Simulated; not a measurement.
# MnBa2TeO6, r2SCAN +U: a self-consistent calculation at fixed positions

Program: an electronic-structure code (development build), plane waves with its own PAW datasets. The cell is strained, with displaced atoms. It was generated, and needn't be a real material.

## Input

Lengths are in Å, energies in eV and positions fractional. Keys for the starting density, mixing and convergence are left out.

```yaml
crystal:
  lattice:
    - [3.042728, 1.729439, 4.85382]
    - [-2.836982, 1.657735, 4.753145]
    - [0.040775, -3.307881, 4.775436]
  atoms:
    - { symbol: Mn, position: [0.010974, 0.967941, 0.983655] }
    - { symbol: Ba, position: [0.297743, 0.272716, 0.206372] }
    - { symbol: Ba, position: [0.752654, 0.758192, 0.760704] }
    - { symbol: Te, position: [0.51012, 0.516256, 0.468887] }
    - { symbol: O, position: [0.724065, 0.736107, 0.296856] }
    - { symbol: O, position: [0.268589, 0.743455, 0.756903] }
    - { symbol: O, position: [0.718473, 0.285954, 0.738764] }
    - { symbol: O, position: [0.736635, 0.275851, 0.23454] }
    - { symbol: O, position: [0.277688, 0.230353, 0.72449] }
    - { symbol: O, position: [0.283529, 0.748233, 0.228279] }
kpoints:
  mp_grid: { grid: [4, 4, 4], shift: [0.5, 0.0, 0.0] }
magnetization:
  spin_polarized: true
scf:
  occupations: { method: fermi_dirac }
hamiltonian:
  pseudopotentials: { kind: paw }
  xc: r2scan
  hubbard:
    projectors: all-electron-ortho-atomic
    sites: [{ species: Mn, l: d, u_eff: 5.69 }]
basis:
  ecutwfc: 500
```

## Result

- Free energy: -26244.1626 eV per cell, -2624.4163 eV per atom (its zero depends on the PAW datasets)
- Energy extrapolated to zero smearing: -26244.1625 eV per cell
- Valence electrons: 87
- k-points at the start of the run: 32
- Spin: collinear
- Total spin moment of the cell: about 5.0 μB

Electrons near each atom are the smooth valence density's integral over a sphere (radii in Å: Mn 1.40, Ba 1.40, Te 1.40, O 0.95). The spheres may overlap, only waves up to 11 Å⁻¹ are summed, and the values aren't ionic charges. The spin moments are the program's own, from other spheres that don't overlap.

| Atom | Electrons | Spin moment, μB |
|---|---|---|
| Mn 1 | 14.33 | 3.92 |
| Ba 2 | 7.42 | 0.00 |
| Ba 3 | 7.39 | 0.00 |
| Te 4 | 15.02 | 0.02 |
| O 5 | 5.86 | 0.03 |
| O 6 | 5.77 | 0.03 |
| O 7 | 5.74 | 0.03 |
| O 8 | 5.75 | 0.01 |
| O 9 | 5.66 | 0.02 |
| O 10 | 5.76 | 0.02 |

Eigenvalues of the Hubbard occupation matrices (spin up; spin down):

- Mn 1 3d: 0.97 0.98 1.00 1.00 1.00; 0.02 0.04 0.04 0.06 0.09

Long-wave Fourier components of the smooth valence density, as the integral over the cell of the density times exp(-iG·r), in electrons:

| h k l | d, Å | Re | Im |
|---|---|---|---|
| 1 0 0 | 4.878 | -6.72 | 0.17 |
| 1 1 1 | 4.792 | 1.19 | 2.52 |
| 0 0 1 | 4.707 | 1.24 | -0.53 |
| 0 1 0 | 4.699 | -2.61 | 3.88 |
| 1 0 1 | 4.159 | 22.9 | 0.83 |
| 1 1 0 | 4.125 | 23.2 | -0.64 |
| 0 1 1 | 4.103 | 21.9 | 5.27 |
| 2 1 1 | 2.991 | 16.7 | -1.35 |
| 1 -1 0 | 2.938 | 16.8 | -5.01 |
| 1 0 -1 | 2.930 | 16.1 | -6.73 |
| 1 1 2 | 2.904 | 15.2 | 4.13 |
| 1 2 1 | 2.889 | 15.2 | 0.82 |
| 0 1 -1 | 2.869 | 15.9 | -3.19 |
| 2 0 1 | 2.543 | 1.87 | -0.60 |

This state isn't known to be the ground state.
